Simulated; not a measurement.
# PClBa2, LDA: a self-consistent calculation at fixed positions

Program: an electronic-structure code (development build), plane waves with its own PAW datasets. The cell is disordered. It was generated, and needn't be a real material.

## Input

Lengths are in Å, energies in eV and positions fractional. Keys for the starting density, mixing and convergence are left out.

```yaml
crystal:
  lattice:
    - [5.008619, 0.343633, 0.57093]
    - [0.273302, 5.975752, -0.456981]
    - [-0.612241, -0.08786, 5.061934]
  atoms:
    - { symbol: P, position: [0.151645, 0.943986, 0.755304] }
    - { symbol: Cl, position: [0.808266, 0.678685, 0.663585] }
    - { symbol: Ba, position: [0.432448, 0.662761, 0.162888] }
    - { symbol: Ba, position: [0.967017, 0.214383, 0.303437] }
kpoints:
  mp_grid: { grid: [4, 3, 4], shift: [0.5, 0.5, 0.0] }
magnetization:
  spin_polarized: false
scf:
  occupations: { method: fermi_dirac, width: 0.0323 }
  lower_state_search: "off"
hamiltonian:
  pseudopotentials: { kind: paw }
  xc: lda
basis:
  ecutwfc: 420
```

## Result

- Free energy: -13331.8921 eV per cell, -3332.9730 eV per atom (its zero depends on the PAW datasets)
- Energy extrapolated to zero smearing: -13331.8878 eV per cell
- Valence electrons: 32
- k-points at the start of the run: 24
- Spin: not polarised

Electrons near each atom are the smooth valence density's integral over a sphere (radii in Å: P 1.39, Cl 1.28, Ba 1.40). The spheres may overlap, only waves up to 11 Å⁻¹ are summed, and the values aren't ionic charges.

| Atom | Electrons |
|---|---|
| P 1 | 4.29 |
| Cl 2 | 6.18 |
| Ba 3 | 7.37 |
| Ba 4 | 7.38 |

Long-wave Fourier components of the smooth valence density, as its integral over the cell times exp(-iG·r), in electrons:

| h k l | d, Å | Re | Im |
|---|---|---|---|
| 0 1 0 | 5.938 | -0.80 | 5.74 |
| 0 0 1 | 5.075 | -1.52 | -3.05 |
| 1 0 0 | 5.025 | 4.43 | 0.77 |
| 0 1 -1 | 4.059 | 5.19 | -0.44 |
| 1 1 0 | 4.049 | 4.26 | -10.0 |
| 0 1 1 | 3.684 | -5.62 | 3.41 |
| 1 -1 0 | 3.653 | 4.32 | 3.50 |
| 1 0 1 | 3.575 | -6.46 | -1.38 |
| 1 0 -1 | 3.567 | -2.18 | -5.58 |
| 1 1 -1 | 3.271 | 7.05 | 6.19 |
| 1 1 1 | 3.069 | -0.46 | -5.23 |
| 1 -1 1 | 3.056 | 9.15 | 4.06 |
| 0 2 0 | 2.969 | -5.43 | -6.14 |
| 1 -1 -1 | 2.881 | -10.0 | -0.11 |

This state isn't known to be the ground state.
